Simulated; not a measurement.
# C4Hf4, r2SCAN: a self-consistent calculation at fixed positions

Program: an electronic-structure code (development build), plane waves with its own PAW datasets. The cell is strained, with displaced atoms. It was generated, and needn't be a real material.

## Input

Lengths are in Å, energies in eV and positions fractional. Keys for the starting density, mixing and convergence are left out.

```yaml
crystal:
  lattice:
    - [-4.651093, 0.063633, 0.037586]
    - [-0.037586, 0.014034, 4.714899]
    - [2.243121, 4.634549, 2.35269]
  atoms:
    - { symbol: C, position: [0.995393, 0.011935, 0.008791] }
    - { symbol: C, position: [0.496018, 0.499771, 0.011785] }
    - { symbol: C, position: [0.777782, 0.72551, 0.534044] }
    - { symbol: C, position: [0.23227, 0.252853, 0.48106] }
    - { symbol: Hf, position: [0.751107, 0.238926, 0.526949] }
    - { symbol: Hf, position: [0.228986, 0.767845, 0.509461] }
    - { symbol: Hf, position: [0.082865, 0.425745, 0.049108] }
    - { symbol: Hf, position: [0.474001, 0.015984, 0.978244] }
kpoints:
  mp_grid: { grid: [4, 4, 4], shift: [0.0, 0.0, 0.5] }
magnetization:
  spin_polarized: false
scf:
  occupations: { method: cold, width: 0.0123 }
  lower_state_search: "off"
hamiltonian:
  pseudopotentials: { kind: paw }
  xc: r2scan
basis:
  ecutwfc: 500
```

## Result

- Free energy: -63944.9506 eV per cell, -7993.1188 eV per atom (its zero depends on the PAW datasets)
- Energy extrapolated to zero smearing: -63944.9506 eV per cell
- Valence electrons: 120
- k-points at the start of the run: 32
- Spin: not polarised

Electrons near each atom are the smooth valence density's integral over a sphere (radii in Å: C 1.06, Hf 1.40). The spheres may overlap, only waves up to 11 Å⁻¹ are summed, and the values aren't ionic charges.

| Atom | Electrons |
|---|---|
| C 1 | 4.00 |
| C 2 | 3.96 |
| C 3 | 3.82 |
| C 4 | 4.08 |
| Hf 5 | 24.22 |
| Hf 6 | 24.28 |
| Hf 7 | 24.69 |
| Hf 8 | 24.17 |

Long-wave Fourier components of the smooth valence density, as its integral over the cell times exp(-iG·r), in electrons:

| h k l | d, Å | Re | Im |
|---|---|---|---|
| 0 0 1 | 4.658 | -0.75 | 1.16 |
| 0 1 1 | 4.216 | -1.84 | -2.53 |
| 1 0 0 | 4.206 | 1.39 | -13.6 |
| 0 1 0 | 4.197 | 5.28 | -11.8 |
| 1 0 -1 | 4.115 | -0.84 | -5.05 |
| 1 1 0 | 3.337 | 0.02 | 1.12 |
| 1 -1 -1 | 3.284 | 3.29 | 17.5 |
| 1 1 1 | 2.744 | -55.1 | 4.60 |
| 1 -1 0 | 2.704 | -47.7 | 6.52 |
| 1 1 -1 | 2.683 | -54.7 | -7.26 |
| 1 -1 -2 | 2.665 | -52.9 | -3.09 |
| 1 0 1 | 2.615 | -9.55 | -15.9 |
| 0 1 2 | 2.600 | 0.35 | 5.07 |
| 0 1 -1 | 2.587 | 0.49 | -15.2 |

This state isn't known to be the ground state.
